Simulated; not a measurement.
# O3LaV, r2SCAN: a self-consistent calculation at fixed positions

Program: an electronic-structure code (development build), plane waves with its own PAW datasets. The cell is strained, with displaced atoms. It was generated, and needn't be a real material.

## Input

Lengths are in Å, energies in eV and positions fractional. Keys for the starting density, mixing and convergence are left out.

```yaml
crystal:
  lattice:
    - [3.896595, 0.01131, 0.01394]
    - [0.01131, 3.910888, -0.004963]
    - [0.01394, -0.004963, 3.884198]
  atoms:
    - { symbol: O, position: [0.504328, 0.485343, 0.991504] }
    - { symbol: O, position: [0.006735, 0.515993, 0.508193] }
    - { symbol: O, position: [0.509771, 0.990931, 0.485235] }
    - { symbol: La, position: [0.998822, 0.006997, 0.994648] }
    - { symbol: V, position: [0.510655, 0.496018, 0.514168] }
kpoints:
  mp_grid: { grid: [5, 5, 5], shift: [0.5, 0.0, 0.0] }
magnetization:
  spin_polarized: false
scf:
  occupations: { method: fermi_dirac }
  lower_state_search: "off"
hamiltonian:
  pseudopotentials: { kind: paw }
  xc: r2scan
basis:
  ecutwfc: 500
```

## Result

- Free energy: -10895.3194 eV per cell, -2179.0639 eV per atom (its zero depends on the PAW datasets)
- Energy extrapolated to zero smearing: -10895.2748 eV per cell
- Valence electrons: 42
- k-points at the start of the run: 63
- Spin: not polarised

Electrons near each atom are the smooth valence density's integral over a sphere (radii in Å: O 0.95, La 1.40, V 1.40). The spheres may overlap, only waves up to 11 Å⁻¹ are summed, and the values aren't ionic charges.

| Atom | Electrons |
|---|---|
| O 1 | 5.78 |
| O 2 | 5.77 |
| O 3 | 5.77 |
| La 4 | 8.11 |
| V 5 | 13.43 |

Long-wave Fourier components of the smooth valence density, as the integral over the cell of the density times exp(-iG·r), in electrons:

| h k l | d, Å | Re | Im |
|---|---|---|---|
| 0 1 0 | 3.911 | -9.05 | -0.17 |
| 1 0 0 | 3.897 | -9.05 | 0.94 |
| 0 0 1 | 3.884 | -9.04 | 1.12 |
| 1 1 0 | 2.768 | 6.99 | 0.46 |
| 1 0 1 | 2.761 | 6.86 | -0.65 |
| 0 1 -1 | 2.759 | 6.87 | 0.40 |
| 0 1 1 | 2.752 | 6.94 | -2.46 |
| 1 -1 0 | 2.752 | 6.87 | -0.79 |
| 1 0 -1 | 2.741 | 6.83 | -0.27 |
| 1 1 1 | 2.258 | 6.27 | 0.90 |
| 1 -1 1 | 2.253 | 6.39 | 1.06 |
| 1 1 -1 | 2.251 | 6.25 | -1.09 |
| 1 -1 -1 | 2.238 | 6.07 | -0.91 |
| 0 2 0 | 1.955 | 15.5 | 0.46 |

This state isn't known to be the ground state.
